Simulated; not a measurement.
# IrNi6Ba2Ca, PBE: a self-consistent calculation at fixed positions

Program: an electronic-structure code (development build), plane waves with its own PAW datasets. The cell is a known structure type with other elements put in, at an estimated volume. It was generated, and needn't be a real material.

## Input

Lengths are in Å, energies in eV and positions fractional. Keys for the starting density, mixing and convergence are left out.

```yaml
crystal:
  lattice:
    - [0.0, 4.363099, 4.363099]
    - [4.363099, 0.0, 4.363099]
    - [4.363099, 4.363099, 0.0]
  atoms:
    - { symbol: Ir, position: [0.5, 0.5, 0.5] }
    - { symbol: Ni, position: [0.7326, 0.2674, 0.2674] }
    - { symbol: Ni, position: [0.2674, 0.7326, 0.2674] }
    - { symbol: Ni, position: [0.2674, 0.7326, 0.7326] }
    - { symbol: Ni, position: [0.7326, 0.2674, 0.7326] }
    - { symbol: Ni, position: [0.2674, 0.2674, 0.7326] }
    - { symbol: Ni, position: [0.7326, 0.7326, 0.2674] }
    - { symbol: Ba, position: [0.25, 0.25, 0.25] }
    - { symbol: Ba, position: [0.75, 0.75, 0.75] }
    - { symbol: Ca, position: [0.0, 0.0, 0.0] }
kpoints:
  mp_grid: { grid: [4, 4, 4], shift: [0.0, 0.0, 0.0] }
magnetization:
  spin_polarized: false
scf:
  occupations: { method: fermi_dirac }
  lower_state_search: "off"
hamiltonian:
  pseudopotentials: { kind: paw }
  xc: pbe
basis:
  ecutwfc: 420
```

## Result

- Free energy: -60675.9768 eV per cell, -6067.5977 eV per atom (its zero depends on the PAW datasets)
- Energy extrapolated to zero smearing: -60675.7531 eV per cell
- Valence electrons: 155
- k-points at the start of the run: 8
- Spin: not polarised

Electrons near each atom are the smooth valence density's integral over a sphere (radii in Å: Ir 1.40, Ni 1.38, Ba 1.40, Ca 1.40). The spheres may overlap, only waves up to 11 Å⁻¹ are summed, and the values aren't ionic charges.

| Atom | Electrons |
|---|---|
| Ir 1 | 18.19 |
| Ni 2 | 18.23 |
| Ni 3 | 18.23 |
| Ni 4 | 18.23 |
| Ni 5 | 18.23 |
| Ni 6 | 18.23 |
| Ni 7 | 18.23 |
| Ba 8 | 7.52 |
| Ba 9 | 7.52 |
| Ca 10 | 9.43 |

Long-wave Fourier components of the smooth valence density, as its integral over the cell times exp(-iG·r), in electrons:

| h k l | d, Å | Re | Im |
|---|---|---|---|
| 0 0 1 | 5.038 | -16.6 | 0.00 |
| 0 1 0 | 5.038 | -16.6 | 0.00 |
| 1 0 0 | 5.038 | -16.6 | 0.00 |
| 1 1 1 | 5.038 | -16.6 | 0.00 |
| 0 1 1 | 4.363 | 40.6 | 0.00 |
| 1 0 1 | 4.363 | 40.6 | 0.00 |
| 1 1 0 | 4.363 | 40.6 | 0.00 |
| 0 1 -1 | 3.085 | -3.19 | 0.00 |
| 1 0 -1 | 3.085 | -3.19 | 0.00 |
| 1 1 2 | 3.085 | -3.19 | 0.00 |
| 1 2 1 | 3.085 | -3.19 | 0.00 |
| 1 -1 0 | 3.085 | -3.19 | 0.00 |
| 2 1 1 | 3.085 | -3.19 | 0.00 |
| 0 1 2 | 2.631 | -0.89 | 0.00 |

This state isn't known to be the ground state.
